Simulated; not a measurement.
# Tb2P2O8, r2SCAN: a self-consistent calculation at fixed positions

Program: an electronic-structure code (development build), plane waves with its own PAW datasets. The cell matches entry 1008933 of the Crystallography Open Database, at 1.015 times its volume per atom.

## Input

Lengths are in Å, energies in eV and positions fractional. Keys for the starting density, mixing and convergence are left out.

```yaml
crystal:
  lattice:
    - [-3.48785243, 3.48785243, 3.05020016]
    - [3.48785243, -3.48785243, 3.05020016]
    - [3.48785243, 3.48785243, -3.05020016]
  atoms:
    - { symbol: Tb, position: [0.0, 0.0, 0.0] }
    - { symbol: Tb, position: [0.75, 0.25, 0.5] }
    - { symbol: P, position: [0.5, 0.5, 0.0] }
    - { symbol: P, position: [0.25, 0.75, 0.5] }
    - { symbol: O, position: [0.5158, 0.3432, 0.1726] }
    - { symbol: O, position: [0.0932, 0.4206, 0.3274] }
    - { symbol: O, position: [0.1706, 0.3432, 0.8274] }
    - { symbol: O, position: [0.0932, 0.7658, 0.6726] }
    - { symbol: O, position: [0.2342, 0.9068, 0.3274] }
    - { symbol: O, position: [0.6568, 0.4842, 0.8274] }
    - { symbol: O, position: [0.5794, 0.9068, 0.6726] }
    - { symbol: O, position: [0.6568, 0.8294, 0.1726] }
kpoints:
  mp_grid: { grid: [4, 4, 4], shift: [0.5, 0.5, 0.5] }
magnetization:
  spin_polarized: false
scf:
  occupations: { method: fermi_dirac }
  lower_state_search: standard
hamiltonian:
  pseudopotentials: { kind: paw }
  xc: r2scan
basis:
  ecutwfc: 500
```

## Result

- Free energy: -25987.0111 eV per cell, -2165.5843 eV per atom (its zero depends on the PAW datasets)
- Energy extrapolated to zero smearing: -25987.0108 eV per cell
- Valence electrons: 96
- k-points at the start of the run: 32 (the crystal's symmetry wasn't imposed)
- Spin: not polarised

Electrons near each atom are the smooth valence density's integral over a sphere (radii in Å: Tb 1.40, P 1.39, O 0.95). The spheres may overlap, only waves up to 11 Å⁻¹ are summed, and the values aren't ionic charges.

| Atom | Electrons |
|---|---|
| Tb 1 | 16.69 |
| Tb 2 | 16.69 |
| P 3 | 9.81 |
| P 4 | 9.81 |
| O 5 | 5.95 |
| O 6 | 5.95 |
| O 7 | 5.95 |
| O 8 | 5.95 |
| O 9 | 5.95 |
| O 10 | 5.95 |
| O 11 | 5.95 |
| O 12 | 5.95 |

Long-wave Fourier components of the smooth valence density, as its integral over the cell times exp(-iG·r), in electrons:

| h k l | d, Å | Re | Im |
|---|---|---|---|
| 0 1 0 | 4.592 | 7.82 | -7.82 |
| 0 1 -1 | 4.592 | 7.84 | 7.82 |
| 1 0 0 | 4.592 | 7.82 | 7.84 |
| 1 0 -1 | 4.592 | 7.82 | -7.82 |
| 1 -1 1 | 3.488 | 38.0 | 0.04 |
| 1 -1 -1 | 3.488 | 38.0 | 0.00 |
| 0 1 1 | 2.777 | 2.68 | 2.70 |
| 0 1 -2 | 2.777 | 2.66 | -2.70 |
| 1 0 1 | 2.777 | 2.70 | -2.66 |
| 1 0 -2 | 2.777 | 2.70 | 2.68 |
| 1 -2 0 | 2.777 | 2.70 | -2.68 |
| 1 -2 1 | 2.777 | 2.66 | 2.70 |
| 2 -1 0 | 2.777 | 2.70 | -2.66 |
| 2 -1 -1 | 2.777 | 2.68 | 2.70 |

This state isn't known to be the ground state.
